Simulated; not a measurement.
# S2Cs, a composed functional: a self-consistent calculation at fixed positions

Program: an electronic-structure code (development build), plane waves with its own PAW datasets. The system is an isolated atom, molecule or cluster in a periodic box.

## Input

Lengths are in Å, energies in eV and positions fractional. Keys for the starting density, mixing and convergence are left out.

```yaml
crystal:
  lattice:
    - [11.803594, 0.0, 0.0]
    - [0.0, 10.432727, 0.0]
    - [0.0, 0.0, 11.073142]
  atoms:
    - { symbol: S, position: [0.362728858, 0.410391667, 0.386656674] }
    - { symbol: Cs, position: [0.451089797, 0.589608333, 0.613343326] }
    - { symbol: S, position: [0.637271142, 0.488642515, 0.403008609] }
kpoints:
  mp_grid: { grid: [1, 1, 1], shift: [0.0, 0.0, 0.0] }
magnetization:
  spin_polarized: true
scf:
  occupations: { method: gaussian, width: 0.1344 }
hamiltonian:
  pseudopotentials: { kind: paw }
  xc: { exchange: r2scan, correlation: pbe }
basis:
  ecutwfc: 500
```

## Result

- Free energy: -7494.7044 eV per cell, -2498.2348 eV per atom (its zero depends on the PAW datasets)
- Energy extrapolated to zero smearing: -7494.7044 eV per cell
- Valence electrons: 21
- k-points at the start of the run: 1
- Spin: collinear
- Total spin moment of the cell: about 3.0 μB

Electrons near each atom are the smooth valence density's integral over a sphere (radii in Å: S 1.32, Cs 1.40). The spheres may overlap, only waves up to 11 Å⁻¹ are summed, and the values aren't ionic charges. The spin moments are the program's own, from other spheres that don't overlap.

| Atom | Electrons | Spin moment, μB |
|---|---|---|
| S 1 | 4.90 | 1.27 |
| Cs 2 | 6.70 | 0.00 |
| S 3 | 4.89 | 1.31 |

Long-wave Fourier components of the smooth valence density, as its integral over the cell times exp(-iG·r), in electrons:

| h k l | d, Å | Re | Im |
|---|---|---|---|
| 1 0 0 | 11.804 | -15.2 | -2.35 |
| 0 0 1 | 11.073 | -15.2 | -2.24 |
| 0 1 0 | 10.433 | -17.3 | 0.50 |
| 1 0 1 | 8.076 | 12.0 | 1.34 |
| 1 0 -1 | 8.076 | 9.82 | 1.45 |
| 1 1 0 | 7.817 | 11.6 | -0.27 |
| 1 -1 0 | 7.817 | 13.2 | 2.66 |
| 0 1 1 | 7.593 | 7.92 | 1.85 |
| 0 1 -1 | 7.593 | 17.3 | -2.61 |
| 1 1 1 | 6.386 | -6.02 | 2.07 |
| 1 1 -1 | 6.386 | -10.8 | -1.22 |
| 1 -1 1 | 6.386 | -14.3 | -3.83 |
| 1 -1 -1 | 6.386 | -4.80 | 0.51 |
| 2 0 0 | 5.902 | 3.65 | 3.69 |

This state isn't known to be the ground state.
